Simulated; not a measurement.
# O2Cl2Ti, a composed functional: a self-consistent calculation at fixed positions

Program: an electronic-structure code (development build), plane waves with its own PAW datasets. The cell is a crystal's, with a point defect. It was generated, and needn't be a real material.

## Input

Lengths are in Å, energies in eV and positions fractional. Keys for the starting density, mixing and convergence are left out.

```yaml
crystal:
  lattice:
    - [3.77831, -0.007613, -0.00472]
    - [-0.006759, 3.395779, 0.004336]
    - [-0.01003, 0.010378, 8.044406]
  atoms:
    - { symbol: O, position: [0.762188, 0.776901, 0.948685] }
    - { symbol: O, position: [0.262467, 0.279604, 0.049747] }
    - { symbol: Cl, position: [0.225745, 0.198861, 0.671034] }
    - { symbol: Cl, position: [0.725783, 0.741489, 0.34583] }
    - { symbol: Ti, position: [0.743671, 0.232631, 0.117529], spin: 1.0 }
kpoints:
  mp_grid: { grid: [5, 5, 3], shift: [0, 0, 0] }
magnetization:
  spin_polarized: true
scf:
  occupations: { method: gaussian, width: 0.076 }
hamiltonian:
  pseudopotentials: { kind: paw }
  xc: { exchange: pbe, correlation: pbe, exx: { coeff: 0.151 } }
basis:
  ecutwfc: 420
```

## Result

- Free energy: -5794.2818 eV per cell, -1158.8564 eV per atom (its zero depends on the PAW datasets)
- Energy extrapolated to zero smearing: -5794.2818 eV per cell
- Valence electrons: 38
- k-points at the start of the run: 38
- Spin: collinear
- Total spin moment of the cell: about 2.0 μB

Electrons near each atom are the smooth valence density's integral over a sphere (radii in Å: O 0.95, Cl 1.28, Ti 1.40). The spheres may overlap, only waves up to 11 Å⁻¹ are summed, and the values aren't ionic charges. The spin moments are the program's own, from other spheres that don't overlap.

| Atom | Electrons | Spin moment, μB |
|---|---|---|
| O 1 | 5.34 | 0.84 |
| O 2 | 5.59 | 0.20 |
| Cl 3 | 5.84 | 0.89 |
| Cl 4 | 6.20 | 0.01 |
| Ti 5 | 11.02 | -0.09 |

Long-wave Fourier components of the smooth valence density, as its integral over the cell times exp(-iG·r), in electrons:

| h k l | d, Å | Re | Im |
|---|---|---|---|
| 0 0 1 | 8.044 | 12.4 | -6.83 |
| 0 0 2 | 4.022 | 4.66 | -8.02 |
| 1 0 0 | 3.778 | -0.40 | 8.22 |
| 1 0 -1 | 3.423 | -9.16 | 3.70 |
| 1 0 1 | 3.417 | 8.81 | 6.75 |
| 0 1 0 | 3.396 | 1.79 | -7.46 |
| 0 1 1 | 3.131 | -1.40 | -4.72 |
| 0 1 -1 | 3.126 | 1.70 | -7.08 |
| 1 0 -2 | 2.757 | 3.38 | 0.99 |
| 1 0 2 | 2.750 | -3.77 | 0.85 |
| 0 0 3 | 2.682 | 6.53 | -6.12 |
| 0 1 2 | 2.598 | -16.1 | -1.08 |
| 0 1 -2 | 2.591 | 15.0 | 0.17 |
| 1 -1 0 | 2.531 | 6.59 | 1.05 |

This state isn't known to be the ground state.
